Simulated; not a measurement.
# Pb6Sb6O12Br6, r2SCAN: a self-consistent calculation at fixed positions

Program: an electronic-structure code (development build), plane waves with its own PAW datasets. The cell is a slab in vacuum. It was generated, and needn't be a real material.

## Input

Lengths are in Å, energies in eV and positions fractional. Keys for the starting density, mixing and convergence are left out.

```yaml
crystal:
  lattice:
    - [10.609103, 0.0, 0.0]
    - [0.56332, 5.413471, 0.0]
    - [0.0, 0.0, 20.792714]
  atoms:
    - { symbol: Pb, position: [0.066011, 0.752401, 0.04711] }
    - { symbol: Pb, position: [0.648897, 0.756708, 0.22309] }
    - { symbol: Pb, position: [0.233594, 0.780718, 0.383177] }
    - { symbol: Pb, position: [0.4937, 0.215503, 0.094396] }
    - { symbol: Pb, position: [0.062312, 0.261127, 0.246579] }
    - { symbol: Pb, position: [0.614423, 0.229442, 0.422666] }
    - { symbol: Sb, position: [0.734355, 0.754213, 0.036034] }
    - { symbol: Sb, position: [0.308691, 0.739808, 0.201271] }
    - { symbol: Sb, position: [0.872629, 0.710712, 0.351431] }
    - { symbol: Sb, position: [0.852625, 0.22392, 0.11105] }
    - { symbol: Sb, position: [0.417117, 0.265573, 0.275636] }
    - { symbol: Sb, position: [0.982612, 0.213742, 0.431187] }
    - { symbol: O, position: [0.70072, 0.991724, 0.111581] }
    - { symbol: O, position: [0.266472, 0.017987, 0.278992] }
    - { symbol: O, position: [0.848319, 0.021585, 0.439668] }
    - { symbol: O, position: [0.881801, 0.529535, 0.047753] }
    - { symbol: O, position: [0.452448, 0.523893, 0.215079] }
    - { symbol: O, position: [0.01744, 0.500933, 0.373407] }
    - { symbol: O, position: [0.880563, 0.031571, 0.039841] }
    - { symbol: O, position: [0.440892, 0.014527, 0.195245] }
    - { symbol: O, position: [0.029613, 0.007286, 0.371562] }
    - { symbol: O, position: [0.683002, 0.484575, 0.120518] }
    - { symbol: O, position: [0.261344, 0.508314, 0.276901] }
    - { symbol: O, position: [0.824874, 0.505505, 0.424907] }
    - { symbol: Br, position: [0.408159, 0.733581, 0.045368] }
    - { symbol: Br, position: [0.965761, 0.779298, 0.201181] }
    - { symbol: Br, position: [0.553809, 0.747707, 0.361403] }
    - { symbol: Br, position: [0.182885, 0.256031, 0.109405] }
    - { symbol: Br, position: [0.735161, 0.277158, 0.273509] }
    - { symbol: Br, position: [0.328354, 0.236983, 0.428406] }
kpoints:
  mp_grid: { grid: [2, 4, 1], shift: [0.5, 0.5, 0.0] }
magnetization:
  spin_polarized: false
scf:
  occupations: { method: fermi_dirac }
  lower_state_search: "off"
hamiltonian:
  pseudopotentials: { kind: paw }
  xc: r2scan
basis:
  ecutwfc: 500
```

## Result

- Free energy: -134100.1120 eV per cell, -4470.0037 eV per atom (its zero depends on the PAW datasets)
- Energy extrapolated to zero smearing: -134100.0987 eV per cell
- Valence electrons: 288
- k-points at the start of the run: 4
- Spin: not polarised

Electrons near each atom are the smooth valence density's integral over a sphere (radii in Å: Pb 1.40, Sb 1.40, O 0.95, Br 1.40). The spheres may overlap, only waves up to 11 Å⁻¹ are summed, and the values aren't ionic charges.

| Atom | Electrons |
|---|---|
| Pb 1 | 11.77 |
| Pb 2 | 11.81 |
| Pb 3 | 11.78 |
| Pb 4 | 11.80 |
| Pb 5 | 11.76 |
| Pb 6 | 11.71 |
| Sb 7 | 13.27 |
| Sb 8 | 13.44 |
| Sb 9 | 13.35 |
| Sb 10 | 13.49 |
| Sb 11 | 13.36 |
| Sb 12 | 14.24 |
| O 13 | 5.73 |
| O 14 | 5.65 |
| O 15 | 5.71 |
| O 16 | 5.78 |
| O 17 | 5.91 |
| O 18 | 5.82 |
| O 19 | 5.83 |
| O 20 | 5.69 |
| O 21 | 5.91 |
| O 22 | 5.60 |
| O 23 | 5.74 |
| O 24 | 5.69 |
| Br 25 | 6.11 |
| Br 26 | 6.13 |
| Br 27 | 6.13 |
| Br 28 | 6.10 |
| Br 29 | 6.14 |
| Br 30 | 6.13 |

Long-wave Fourier components of the smooth valence density, as its integral over the cell times exp(-iG·r), in electrons:

| h k l | d, Å | Re | Im |
|---|---|---|---|
| 0 0 1 | 20.793 | 15.0 | -190 |
| 1 0 0 | 10.552 | 12.3 | 18.7 |
| 0 0 2 | 10.396 | -9.67 | 0.31 |
| 1 0 1 | 9.410 | -14.0 | 17.0 |
| 1 0 -1 | 9.410 | -9.76 | 11.5 |
| 1 0 2 | 7.406 | 39.1 | 57.9 |
| 1 0 -2 | 7.406 | 16.7 | 15.6 |
| 0 0 3 | 6.931 | 18.7 | -66.1 |
| 1 0 3 | 5.793 | 62.2 | -30.3 |
| 1 0 -3 | 5.793 | -21.2 | 33.1 |
| 0 1 0 | 5.413 | 5.54 | -0.90 |
| 2 0 0 | 5.276 | 2.05 | 26.7 |
| 0 1 1 | 5.239 | -1.88 | 21.9 |
| 0 1 -1 | 5.239 | 3.01 | 22.0 |

This state isn't known to be the ground state.
